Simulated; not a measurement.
# Al2Ge2K2, r2SCAN0: a self-consistent calculation at fixed positions

Program: an electronic-structure code (development build), plane waves with its own PAW datasets. The cell is a known structure type with other elements put in, at an estimated volume. It was generated, and needn't be a real material.

## Input

Lengths are in Å, energies in eV and positions fractional. Keys for the starting density, mixing and convergence are left out.

```yaml
crystal:
  lattice:
    - [4.618932, 0.0, 0.0]
    - [0.0, 4.618932, 0.0]
    - [0.0, 0.0, 8.242588]
  atoms:
    - { symbol: Al, position: [0.75, 0.25, 0.0] }
    - { symbol: Al, position: [0.25, 0.75, 0.0] }
    - { symbol: Ge, position: [0.25, 0.25, 0.223] }
    - { symbol: Ge, position: [0.75, 0.75, 0.777] }
    - { symbol: K, position: [0.25, 0.25, 0.622] }
    - { symbol: K, position: [0.75, 0.75, 0.378] }
kpoints:
  mp_grid: { grid: [3, 3, 1], shift: [0, 0, 0] }
magnetization:
  spin_polarized: false
scf:
  occupations: { method: fermi_dirac }
hamiltonian:
  pseudopotentials: { kind: paw }
  xc: r2scan0
basis:
  ecutwfc: 500
```

## Result

The hybrid ran on the mesh above. Its free energy and density were then corrected to a 4×4×3 mesh, by adding the change that an r2SCAN run showed between the two meshes.

- Free energy: -12769.1085 eV per cell, -2128.1847 eV per atom (its zero depends on the PAW datasets)
- Valence electrons: 52
- k-points at the start of the run: 3
- Spin: not polarised

Electrons near each atom are the smooth valence density's integral over a sphere (radii in Å: Al 1.40, Ge 1.40, K 1.40). The spheres may overlap, only waves up to 11 Å⁻¹ are summed, and the values aren't ionic charges.

| Atom | Electrons |
|---|---|
| Al 1 | 1.65 |
| Al 2 | 1.65 |
| Ge 3 | 12.76 |
| Ge 4 | 12.76 |
| K 5 | 7.83 |
| K 6 | 7.83 |

Long-wave Fourier components of the smooth valence density, as its integral over the cell times exp(-iG·r), in electrons:

| h k l | d, Å | Re | Im |
|---|---|---|---|
| 0 0 1 | 8.243 | -2.28 | 0.00 |
| 0 0 2 | 4.121 | -18.8 | 0.00 |
| 0 1 1 | 4.029 | -13.5 | 0.00 |
| 0 1 -1 | 4.029 | 13.5 | 0.00 |
| 1 0 1 | 4.029 | -13.5 | 0.00 |
| 1 0 -1 | 4.029 | 13.5 | 0.00 |
| 1 1 0 | 3.266 | -29.9 | 0.00 |
| 1 -1 0 | 3.266 | 29.9 | 0.00 |
| 0 1 2 | 3.075 | -16.8 | 0.00 |
| 0 1 -2 | 3.075 | 16.8 | 0.00 |
| 1 0 2 | 3.075 | -16.8 | 0.00 |
| 1 0 -2 | 3.075 | 16.8 | 0.00 |
| 1 1 1 | 3.036 | 5.05 | 0.00 |
| 1 1 -1 | 3.036 | 5.05 | 0.00 |

This state isn't known to be the ground state.
